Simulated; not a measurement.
# I6SnAg, PBE: a self-consistent calculation at fixed positions

Program: an electronic-structure code (development build), plane waves with its own PAW datasets. The cell is a known structure type with other elements put in, at an estimated volume. It was generated, and needn't be a real material.

## Input

Lengths are in Å, energies in eV and positions fractional. Keys for the starting density, mixing and convergence are left out.

```yaml
crystal:
  lattice:
    - [4.357397, 2.18227, 6.185637]
    - [-3.280758, 6.629385, 0.0]
    - [-3.61604, 2.18227, 6.185637]
  atoms:
    - { symbol: I, position: [0.748, 0.247, 0.123] }
    - { symbol: I, position: [0.252, 0.753, 0.877] }
    - { symbol: I, position: [0.737, 0.61, 0.529] }
    - { symbol: I, position: [0.263, 0.39, 0.471] }
    - { symbol: Sn, position: [0.5, 0.5, 0.0] }
    - { symbol: Ag, position: [0.0, 0.0, 0.0] }
    - { symbol: I, position: [0.25, 0.133, 0.114] }
    - { symbol: I, position: [0.75, 0.867, 0.886] }
kpoints:
  mp_grid: { grid: [3, 3, 3], shift: [0.0, 0.0, 0.5] }
magnetization:
  spin_polarized: false
scf:
  occupations: { method: fermi_dirac, width: 0.0141 }
  lower_state_search: "off"
hamiltonian:
  pseudopotentials: { kind: paw }
  xc: pbe
basis:
  ecutwfc: 420
```

## Result

- Free energy: -58693.1524 eV per cell, -7336.6441 eV per atom (its zero depends on the PAW datasets)
- Energy extrapolated to zero smearing: -58693.1492 eV per cell
- Valence electrons: 135
- k-points at the start of the run: 14
- Spin: not polarised

Electrons near each atom are the smooth valence density's integral over a sphere (radii in Å: I 1.40, Sn 1.40, Ag 1.40). The spheres may overlap, only waves up to 11 Å⁻¹ are summed, and the values aren't ionic charges.

| Atom | Electrons |
|---|---|
| I 1 | 15.07 |
| I 2 | 15.07 |
| I 3 | 15.06 |
| I 4 | 15.06 |
| Sn 5 | 12.17 |
| Ag 6 | 17.95 |
| I 7 | 15.07 |
| I 8 | 15.07 |

Long-wave Fourier components of the smooth valence density, as its integral over the cell times exp(-iG·r), in electrons:

| h k l | d, Å | Re | Im |
|---|---|---|---|
| 1 0 0 | 6.708 | 2.28 | 0.00 |
| 0 1 0 | 6.252 | 2.75 | 0.00 |
| 1 0 1 | 6.186 | 3.12 | 0.00 |
| 0 1 1 | 6.101 | 4.44 | 0.00 |
| 0 0 1 | 5.613 | 41.9 | 0.00 |
| 1 1 1 | 5.383 | 40.3 | 0.00 |
| 1 -1 0 | 5.379 | 40.1 | 0.00 |
| 1 1 0 | 4.047 | 16.8 | 0.00 |
| 1 -1 -1 | 3.963 | 11.1 | 0.00 |
| 2 0 1 | 3.923 | 12.4 | 0.00 |
| 1 -1 1 | 3.809 | -3.51 | 0.00 |
| 1 1 2 | 3.741 | -12.8 | 0.00 |
| 0 2 1 | 3.697 | -11.1 | 0.00 |
| 1 0 -1 | 3.497 | 9.69 | 0.00 |

This state isn't known to be the ground state.
